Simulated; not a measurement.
# N4Th3, LDA: a self-consistent calculation at fixed positions

Program: an electronic-structure code (development build), plane waves with its own PAW datasets. The cell matches entry 2107066 of the Crystallography Open Database, at 0.983 times its volume per atom.

## Input

Lengths are in Å, energies in eV and positions fractional. Keys for the starting density, mixing and convergence are left out.

```yaml
crystal:
  lattice:
    - [3.852475, 0.0, 0.0]
    - [-1.926238, 3.336343, 0.0]
    - [0.0, -2.224225, 9.076929]
  atoms:
    - { symbol: "N", position: [0.3766, 0.7532, 0.1298] }
    - { symbol: "N", position: [0.6234, 0.2468, 0.8702] }
    - { symbol: Th, position: [0.0, 0.0, 0.0] }
    - { symbol: Th, position: [0.2221, 0.4442, 0.6663] }
    - { symbol: Th, position: [0.7779, 0.5558, 0.3337] }
    - { symbol: "N", position: [0.132, 0.264, 0.396] }
    - { symbol: "N", position: [0.868, 0.736, 0.604] }
kpoints:
  mp_grid: { grid: [5, 6, 2], shift: [0.5, 0.5, 0.0] }
magnetization:
  spin_polarized: false
scf:
  occupations: { method: cold, width: 0.0366 }
  lower_state_search: "off"
hamiltonian:
  pseudopotentials: { kind: paw }
  xc: lda
basis:
  ecutwfc: 420
```

## Result

- Free energy: -40124.4977 eV per cell, -5732.0711 eV per atom (its zero depends on the PAW datasets)
- Energy extrapolated to zero smearing: -40124.4977 eV per cell
- Valence electrons: 56
- k-points at the start of the run: 30
- Spin: not polarised

Electrons near each atom are the smooth valence density's integral over a sphere (radii in Å: N 1.02, Th 1.40). The spheres may overlap, only waves up to 11 Å⁻¹ are summed, and the values aren't ionic charges.

| Atom | Electrons |
|---|---|
| N 1 | 4.74 |
| N 2 | 4.74 |
| Th 3 | 8.63 |
| Th 4 | 8.77 |
| Th 5 | 8.77 |
| N 6 | 5.00 |
| N 7 | 5.00 |

Long-wave Fourier components of the smooth valence density, as its integral over the cell times exp(-iG·r), in electrons:

| h k l | d, Å | Re | Im |
|---|---|---|---|
| 0 0 1 | 9.077 | -1.10 | 0.00 |
| 0 0 2 | 4.538 | 1.87 | 0.00 |
| 1 0 0 | 3.312 | 6.07 | 0.00 |
| 0 1 -1 | 3.312 | 6.07 | 0.00 |
| 1 -1 0 | 3.312 | 6.07 | 0.00 |
| 0 1 0 | 3.240 | -4.54 | 0.00 |
| 1 0 -1 | 3.240 | -4.54 | 0.00 |
| 1 -1 1 | 3.240 | -4.54 | 0.00 |
| 0 0 3 | 3.026 | 9.30 | 0.00 |
| 0 1 -2 | 2.996 | -4.20 | 0.00 |
| 1 0 1 | 2.996 | -4.20 | 0.00 |
| 1 -1 -1 | 2.996 | -4.20 | 0.00 |
| 0 1 1 | 2.845 | 10.2 | 0.00 |
| 1 0 -2 | 2.845 | 10.2 | 0.00 |

This state isn't known to be the ground state.
